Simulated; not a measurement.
# MnIO6H3, r2SCAN: a self-consistent calculation at fixed positions

Program: an electronic-structure code (development build), plane waves with its own PAW datasets. The cell is a known structure type with other elements put in, at an estimated volume, with no exact symmetry. It was generated, and needn't be a real material.

## Input

Lengths are in Å, energies in eV and positions fractional. Keys for the starting density, mixing and convergence are left out.

```yaml
crystal:
  lattice:
    - [4.638824, 0.0, 0.0]
    - [2.257574, 4.599946, 0.0]
    - [1.26828, 1.8968, 4.909233]
  atoms:
    - { symbol: Mn, position: [0.0, 0.0, 0.0], spin: 4.5 }
    - { symbol: I, position: [0.52212, 0.52248, 0.48254] }
    - { symbol: O, position: [0.7799, 0.4264, 0.7348] }
    - { symbol: O, position: [0.5422, 0.89, 0.3179] }
    - { symbol: O, position: [0.5049, 0.1288, 0.6672] }
    - { symbol: H, position: [0.692883, 0.131804, 0.69924] }
    - { symbol: O, position: [0.271, 0.5785, 0.2407] }
    - { symbol: O, position: [0.87, 0.3415, 0.2739] }
    - { symbol: H, position: [0.938767, 0.269294, 0.44834] }
    - { symbol: O, position: [0.1726, 0.6679, 0.7013] }
    - { symbol: H, position: [0.208726, 0.547688, 0.885459] }
kpoints:
  mp_grid: { grid: [4, 4, 4], shift: [0.5, 0.5, 0.0] }
magnetization:
  spin_polarized: true
scf:
  occupations: { method: fermi_dirac }
hamiltonian:
  pseudopotentials: { kind: paw }
  xc: r2scan
basis:
  ecutwfc: 500
```

## Result

- Free energy: -14879.6767 eV per cell, -1352.6979 eV per atom (its zero depends on the PAW datasets)
- Energy extrapolated to zero smearing: -14879.6767 eV per cell
- Valence electrons: 71
- k-points at the start of the run: 32
- Spin: collinear
- Total spin moment of the cell: about 5.0 μB

Electrons near each atom are the smooth valence density's integral over a sphere (radii in Å: Mn 1.40, I 1.40, O 0.95, H 0.66). The spheres may overlap, only waves up to 11 Å⁻¹ are summed, and the values aren't ionic charges. The spin moments are the program's own, from other spheres that don't overlap.

| Atom | Electrons | Spin moment, μB |
|---|---|---|
| Mn 1 | 13.99 | 4.01 |
| I 2 | 17.68 | 0.01 |
| O 3 | 5.87 | 0.03 |
| O 4 | 5.84 | 0.04 |
| O 5 | 5.99 | 0.01 |
| H 6 | 1.26 | 0.00 |
| O 7 | 5.87 | 0.03 |
| O 8 | 6.01 | 0.01 |
| H 9 | 1.22 | 0.00 |
| O 10 | 6.04 | 0.01 |
| H 11 | 1.13 | 0.00 |

Long-wave Fourier components of the smooth valence density, as its integral over the cell times exp(-iG·r), in electrons:

| h k l | d, Å | Re | Im |
|---|---|---|---|
| 0 0 1 | 4.909 | -8.58 | -1.08 |
| 0 1 0 | 4.291 | -7.55 | 0.72 |
| 1 0 0 | 4.156 | -3.64 | 2.66 |
| 0 1 1 | 4.029 | 23.7 | 0.42 |
| 1 1 0 | 3.816 | 23.3 | -2.35 |
| 1 1 1 | 3.782 | -3.55 | 3.29 |
| 1 0 1 | 3.273 | 22.6 | -1.43 |
| 1 0 -1 | 3.080 | 23.6 | -4.05 |
| 0 1 -1 | 2.773 | 14.4 | -1.24 |
| 1 1 -1 | 2.578 | 8.41 | 2.01 |
| 0 1 2 | 2.566 | 6.41 | 0.20 |
| 1 1 2 | 2.547 | 22.0 | -2.00 |
| 1 2 1 | 2.539 | 9.72 | -0.75 |
| 1 -1 0 | 2.534 | -0.08 | 2.73 |

This state isn't known to be the ground state.
